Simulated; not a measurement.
# Ni3S2Pb2, a composed functional: a self-consistent calculation at fixed positions

Program: an electronic-structure code (development build), plane waves with its own PAW datasets. The cell is a known structure type with other elements put in, at an estimated volume. It was generated, and needn't be a real material.

## Input

Lengths are in Å, energies in eV and positions fractional. Keys for the starting density, mixing and convergence are left out.

```yaml
crystal:
  lattice:
    - [2.760387, 4.781126, 0.0]
    - [-2.760387, 4.781126, 0.0]
    - [0.0, -3.187417, 4.680671]
  atoms:
    - { symbol: Ni, position: [0.0, 0.0, 0.5] }
    - { symbol: Ni, position: [0.5, 0.0, 0.5] }
    - { symbol: Ni, position: [0.0, 0.5, 0.5] }
    - { symbol: S, position: [0.2809, 0.2809, 0.8427] }
    - { symbol: S, position: [0.7191, 0.7191, 0.1573] }
    - { symbol: Pb, position: [0.5, 0.5, 0.5] }
    - { symbol: Pb, position: [0.0, 0.0, 0.0] }
kpoints:
  mp_grid: { grid: [4, 4, 4], shift: [0.0, 0.0, 0.0] }
magnetization:
  spin_polarized: false
scf:
  occupations: { method: gaussian, width: 0.1059 }
  lower_state_search: "off"
hamiltonian:
  pseudopotentials: { kind: paw }
  xc: { exchange: { slater: 0.31, b88: 0.69 }, correlation: vwn5 }
basis:
  ecutwfc: 420
```

## Result

- Free energy: -43172.5628 eV per cell, -6167.5090 eV per atom (its zero depends on the PAW datasets)
- Energy extrapolated to zero smearing: -43172.5525 eV per cell
- Valence electrons: 94
- k-points at the start of the run: 13
- Spin: not polarised

Electrons near each atom are the smooth valence density's integral over a sphere (radii in Å: Ni 1.38, S 1.32, Pb 1.40). The spheres may overlap, only waves up to 11 Å⁻¹ are summed, and the values aren't ionic charges.

| Atom | Electrons |
|---|---|
| Ni 1 | 17.82 |
| Ni 2 | 17.82 |
| Ni 3 | 17.82 |
| S 4 | 5.44 |
| S 5 | 5.44 |
| Pb 6 | 12.06 |
| Pb 7 | 11.98 |

Long-wave Fourier components of the smooth valence density, as its integral over the cell times exp(-iG·r), in electrons:

| h k l | d, Å | Re | Im |
|---|---|---|---|
| 0 0 1 | 4.681 | -43.0 | 0.00 |
| 0 1 0 | 4.526 | 14.2 | 0.00 |
| 1 0 0 | 4.526 | 14.2 | 0.00 |
| 1 1 -1 | 4.526 | 14.2 | 0.00 |
| 0 1 -1 | 3.952 | -3.25 | 0.00 |
| 1 0 -1 | 3.952 | -3.25 | 0.00 |
| 1 1 0 | 3.952 | -3.25 | 0.00 |
| 0 1 1 | 2.830 | 4.13 | 0.00 |
| 1 0 1 | 2.830 | 4.13 | 0.00 |
| 1 1 -2 | 2.830 | 4.13 | 0.00 |
| 1 -1 0 | 2.760 | 5.00 | 0.00 |
| 1 2 -1 | 2.760 | 5.00 | 0.00 |
| 2 1 -1 | 2.760 | 5.00 | 0.00 |
| 0 1 -2 | 2.421 | 9.18 | 0.00 |

This state isn't known to be the ground state.
